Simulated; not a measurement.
# CoCl2, a composed functional: a self-consistent calculation at fixed positions

Program: an electronic-structure code (development build), plane waves with its own PAW datasets. The cell is a known structure type with other elements put in, then strained and with its atoms displaced. It was generated, and needn't be a real material.

## Input

Lengths are in Å, energies in eV and positions fractional. Keys for the starting density, mixing and convergence are left out.

```yaml
crystal:
  lattice:
    - [3.50551, -0.03607, -0.024746]
    - [-1.783993, 3.116166, 0.052573]
    - [-0.040807, 0.076544, 5.867494]
  atoms:
    - { symbol: Co, position: [0.959795, 0.991881, 0.005354], spin: 3.0 }
    - { symbol: Cl, position: [0.669669, 0.354754, 0.21912], spin: 0.0 }
    - { symbol: Cl, position: [0.322254, 0.680707, 0.775255], spin: 0.0 }
kpoints:
  mp_grid: { grid: [6, 6, 3], shift: [0, 0, 0] }
magnetization:
  spin_polarized: true
scf:
  occupations: { method: fermi_dirac }
hamiltonian:
  pseudopotentials: { kind: paw }
  xc: { exchange: pbesol, correlation: pbesol, exx: { coeff: 0.172 } }
basis:
  ecutwfc: 420
```

## Result

- Free energy: -7231.2292 eV per cell, -2410.4097 eV per atom (its zero depends on the PAW datasets)
- Energy extrapolated to zero smearing: -7231.2292 eV per cell
- Valence electrons: 31
- k-points at the start of the run: 56
- Spin: collinear
- Total spin moment of the cell: about 3.0 μB

Electrons near each atom are the smooth valence density's integral over a sphere (radii in Å: Co 1.39, Cl 1.28). The spheres may overlap, only waves up to 11 Å⁻¹ are summed, and the values aren't ionic charges. The spin moments are the program's own, from other spheres that don't overlap.

| Atom | Electrons | Spin moment, μB |
|---|---|---|
| Co 1 | 16.22 | 2.59 |
| Cl 2 | 6.29 | 0.13 |
| Cl 3 | 6.27 | 0.13 |

Long-wave Fourier components of the smooth valence density, as its integral over the cell times exp(-iG·r), in electrons:

| h k l | d, Å | Re | Im |
|---|---|---|---|
| 0 0 1 | 5.866 | 17.4 | -0.46 |
| 0 1 0 | 3.097 | 8.78 | 1.07 |
| 1 -1 0 | 3.077 | 8.58 | 2.00 |
| 1 0 0 | 3.024 | 8.78 | 3.04 |
| 0 0 2 | 2.933 | 6.04 | -1.06 |
| 0 1 1 | 2.768 | 6.16 | 0.77 |
| 1 -1 -1 | 2.753 | 16.1 | 3.31 |
| 0 1 -1 | 2.710 | 16.1 | 0.43 |
| 1 -1 1 | 2.697 | 6.12 | 1.12 |
| 1 0 1 | 2.689 | 16.1 | 2.75 |
| 1 0 -1 | 2.687 | 5.64 | 3.30 |
| 0 1 2 | 2.157 | 10.8 | -0.20 |
| 1 -1 -2 | 2.150 | 12.6 | 3.00 |
| 1 0 2 | 2.106 | 12.3 | 2.00 |

This state isn't known to be the ground state.
